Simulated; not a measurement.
# Ga4S6, PBEsol: a self-consistent calculation at fixed positions

Program: an electronic-structure code (development build), plane waves with its own PAW datasets. The cell matches entry 8101056 of the Crystallography Open Database, at 1.000 times its volume per atom.

## Input

Lengths are in Å, energies in eV and positions fractional. Keys for the starting density, mixing and convergence are left out.

```yaml
crystal:
  lattice:
    - [0.0, 6.396104, 0.0]
    - [5.554459, -3.198052, 0.0]
    - [3.634547, 0.0, -6.008457]
  atoms:
    - { symbol: Ga, position: [0.44447, 0.08426, 0.87488] }
    - { symbol: Ga, position: [0.63979, 0.08426, 0.37488] }
    - { symbol: Ga, position: [0.13232, 0.40052, 0.88441] }
    - { symbol: Ga, position: [0.2682, 0.40052, 0.38441] }
    - { symbol: S, position: [0.0811, 0.99, 0.0162] }
    - { symbol: S, position: [0.9089, 0.99, 0.5162] }
    - { symbol: S, position: [0.2453, 0.6756, 0.5001] }
    - { symbol: S, position: [0.4303, 0.6756, 0.0001] }
    - { symbol: S, position: [0.7581, 0.3482, 0.9916] }
    - { symbol: S, position: [0.5901, 0.3482, 0.4916] }
kpoints:
  mp_grid: { grid: [4, 4, 3], shift: [0.0, 0.0, 0.5] }
magnetization:
  spin_polarized: false
scf:
  occupations: { method: fermi_dirac, width: 0.0905 }
  lower_state_search: "off"
hamiltonian:
  pseudopotentials: { kind: paw }
  xc: pbesol
basis:
  ecutwfc: 420
```

## Result

- Free energy: -20288.9716 eV per cell, -2028.8972 eV per atom (its zero depends on the PAW datasets)
- Energy extrapolated to zero smearing: -20288.9716 eV per cell
- Valence electrons: 88
- k-points at the start of the run: 17
- Spin: not polarised

Electrons near each atom are the smooth valence density's integral over a sphere (radii in Å: Ga 1.40, S 1.32). The spheres may overlap, only waves up to 11 Å⁻¹ are summed, and the values aren't ionic charges.

| Atom | Electrons |
|---|---|
| Ga 1 | 12.38 |
| Ga 2 | 12.38 |
| Ga 3 | 12.37 |
| Ga 4 | 12.37 |
| S 5 | 5.39 |
| S 6 | 5.39 |
| S 7 | 5.39 |
| S 8 | 5.39 |
| S 9 | 5.37 |
| S 10 | 5.37 |

Long-wave Fourier components of the smooth valence density, as its integral over the cell times exp(-iG·r), in electrons:

| h k l | d, Å | Re | Im |
|---|---|---|---|
| 1 0 0 | 5.306 | -11.0 | -13.8 |
| 1 -1 0 | 5.306 | -11.0 | 13.8 |
| 0 1 0 | 4.753 | 1.09 | -22.4 |
| 1 0 1 | 4.710 | 10.1 | -2.94 |
| 1 -1 -1 | 4.710 | -10.1 | -2.94 |
| 1 0 -1 | 3.506 | -1.95 | -8.91 |
| 1 -1 1 | 3.506 | 1.95 | -8.91 |
| 0 1 2 | 3.480 | 19.4 | -0.96 |
| 1 1 1 | 3.204 | 0.03 | -27.6 |
| 1 -2 -1 | 3.204 | -0.03 | -27.6 |
| 2 -1 0 | 3.198 | 26.5 | 0.00 |
| 1 0 2 | 3.014 | 11.8 | -11.7 |
| 1 -1 -2 | 3.014 | 11.8 | 11.7 |
| 0 0 2 | 3.004 | 17.8 | 35.6 |

This state isn't known to be the ground state.
